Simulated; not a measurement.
# Ag4Tl4Ga4, a composed functional: a self-consistent calculation at fixed positions

Program: an electronic-structure code (development build), plane waves with its own PAW datasets. The cell is a known structure type with other elements put in, at an estimated volume. It was generated, and needn't be a real material.

## Input

Lengths are in Å, energies in eV and positions fractional. Keys for the starting density, mixing and convergence are left out.

```yaml
crystal:
  lattice:
    - [8.285589, 0.0, 0.0]
    - [0.0, 7.330031, 0.0]
    - [0.0, 0.0, 4.595551]
  atoms:
    - { symbol: Ag, position: [0.8389, 0.4236, 0.25] }
    - { symbol: Ag, position: [0.1611, 0.5764, 0.75] }
    - { symbol: Ag, position: [0.3389, 0.0764, 0.25] }
    - { symbol: Ag, position: [0.6611, 0.9236, 0.75] }
    - { symbol: Tl, position: [0.5106, 0.6742, 0.25] }
    - { symbol: Tl, position: [0.4894, 0.3258, 0.75] }
    - { symbol: Tl, position: [0.0106, 0.8258, 0.25] }
    - { symbol: Tl, position: [0.9894, 0.1742, 0.75] }
    - { symbol: Ga, position: [0.1867, 0.3925, 0.25] }
    - { symbol: Ga, position: [0.8133, 0.6075, 0.75] }
    - { symbol: Ga, position: [0.6867, 0.1075, 0.25] }
    - { symbol: Ga, position: [0.3133, 0.8925, 0.75] }
kpoints:
  mp_grid: { grid: [2, 3, 4], shift: [0.0, 0.5, 0.5] }
magnetization:
  spin_polarized: false
scf:
  occupations: { method: gaussian, width: 0.1056 }
  lower_state_search: "off"
hamiltonian:
  pseudopotentials: { kind: paw }
  xc: { exchange: { rpw86: 0.33, rpbe: 0.67 }, correlation: lda }
basis:
  ecutwfc: 420
```

## Result

- Free energy: -92291.0624 eV per cell, -7690.9219 eV per atom (its zero depends on the PAW datasets)
- Energy extrapolated to zero smearing: -92291.0427 eV per cell
- Valence electrons: 180
- k-points at the start of the run: 8
- Spin: not polarised

Electrons near each atom are the smooth valence density's integral over a sphere (radii in Å: Ag 1.40, Tl 1.40, Ga 1.40). The spheres may overlap, only waves up to 11 Å⁻¹ are summed, and the values aren't ionic charges.

| Atom | Electrons |
|---|---|
| Ag 1 | 18.14 |
| Ag 2 | 18.14 |
| Ag 3 | 18.14 |
| Ag 4 | 18.14 |
| Tl 5 | 11.26 |
| Tl 6 | 11.26 |
| Tl 7 | 11.26 |
| Tl 8 | 11.26 |
| Ga 9 | 11.90 |
| Ga 10 | 11.90 |
| Ga 11 | 11.90 |
| Ga 12 | 11.90 |

Long-wave Fourier components of the smooth valence density, as its integral over the cell times exp(-iG·r), in electrons:

| h k l | d, Å | Re | Im |
|---|---|---|---|
| 1 1 0 | 5.490 | -25.9 | 0.00 |
| 1 -1 0 | 5.490 | -25.9 | 0.00 |
| 2 0 0 | 4.143 | -20.0 | 0.00 |
| 0 1 1 | 3.894 | -21.9 | 0.00 |
| 0 1 -1 | 3.894 | 21.9 | 0.00 |
| 0 2 0 | 3.665 | 22.3 | 0.00 |
| 2 1 0 | 3.607 | 9.68 | 0.00 |
| 2 -1 0 | 3.607 | -9.68 | 0.00 |
| 1 1 1 | 3.524 | -14.9 | 0.00 |
| 1 1 -1 | 3.524 | 14.9 | 0.00 |
| 1 -1 1 | 3.524 | -14.9 | 0.00 |
| 1 -1 -1 | 3.524 | 14.9 | 0.00 |
| 1 2 0 | 3.352 | -1.65 | 0.00 |
| 1 -2 0 | 3.352 | 1.65 | 0.00 |

This state isn't known to be the ground state.
